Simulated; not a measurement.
# SnTiPt, a composed functional +U: a self-consistent calculation at fixed positions

Program: an electronic-structure code (development build), plane waves with its own PAW datasets. The cell is strained, with displaced atoms. It was generated, and needn't be a real material.

## Input

Lengths are in Å, energies in eV and positions fractional. Keys for the starting density, mixing and convergence are left out.

```yaml
crystal:
  lattice:
    - [0.01987, 3.278553, 3.305889]
    - [3.080954, 0.169207, 3.156553]
    - [3.115141, 3.163403, 0.13502]
  atoms:
    - { symbol: Sn, position: [0.439922, 0.458526, 0.635519] }
    - { symbol: Ti, position: [0.01583, 0.024364, 0.998359] }
    - { symbol: Pt, position: [0.188896, 0.333237, 0.224444] }
kpoints:
  mp_grid: { grid: [5, 5, 5], shift: [0.5, 0.0, 0.5] }
magnetization:
  spin_polarized: false
scf:
  occupations: { method: fermi_dirac }
  lower_state_search: "off"
hamiltonian:
  pseudopotentials: { kind: paw }
  xc: { exchange: r2scan, correlation: pbe }
  hubbard:
    projectors: all-electron-ortho-atomic
    sites: [{ species: Ti, l: d, u: 6.59, j: 0.95 }]
basis:
  ecutwfc: 500
```

## Result

- Free energy: -21071.1087 eV per cell, -7023.7029 eV per atom (its zero depends on the PAW datasets)
- Energy extrapolated to zero smearing: -21071.1034 eV per cell
- Valence electrons: 44
- k-points at the start of the run: 63
- Spin: not polarised

Electrons near each atom are the smooth valence density's integral over a sphere (radii in Å: Sn 1.40, Ti 1.40, Pt 1.40). The spheres may overlap, only waves up to 11 Å⁻¹ are summed, and the values aren't ionic charges.

| Atom | Electrons |
|---|---|
| Sn 1 | 12.95 |
| Ti 2 | 10.77 |
| Pt 3 | 17.65 |

Eigenvalues of the Hubbard occupation matrices (for one spin):

- Ti 2 3d: 0.12 0.13 0.24 0.33 0.47

Long-wave Fourier components of the smooth valence density, as the integral over the cell of the density times exp(-iG·r), in electrons:

| h k l | d, Å | Re | Im |
|---|---|---|---|
| 1 1 1 | 3.734 | -1.63 | 13.0 |
| 1 0 0 | 3.702 | 4.20 | -16.3 |
| 0 0 1 | 3.529 | 3.98 | -5.21 |
| 0 1 0 | 3.477 | -7.20 | -14.2 |
| 1 1 0 | 3.154 | 2.68 | 4.80 |
| 1 0 1 | 3.127 | 5.22 | -10.4 |
| 0 1 1 | 3.088 | 3.70 | -1.70 |
| 2 1 1 | 2.328 | 19.0 | 2.28 |
| 1 1 2 | 2.217 | 15.5 | -4.99 |
| 1 0 -1 | 2.213 | 14.7 | 6.53 |
| 1 2 1 | 2.200 | 17.3 | -5.34 |
| 1 -1 0 | 2.178 | 15.6 | 6.69 |
| 0 1 -1 | 2.127 | 12.9 | -0.26 |
| 2 2 1 | 1.945 | -1.29 | -10.1 |

This state isn't known to be the ground state.
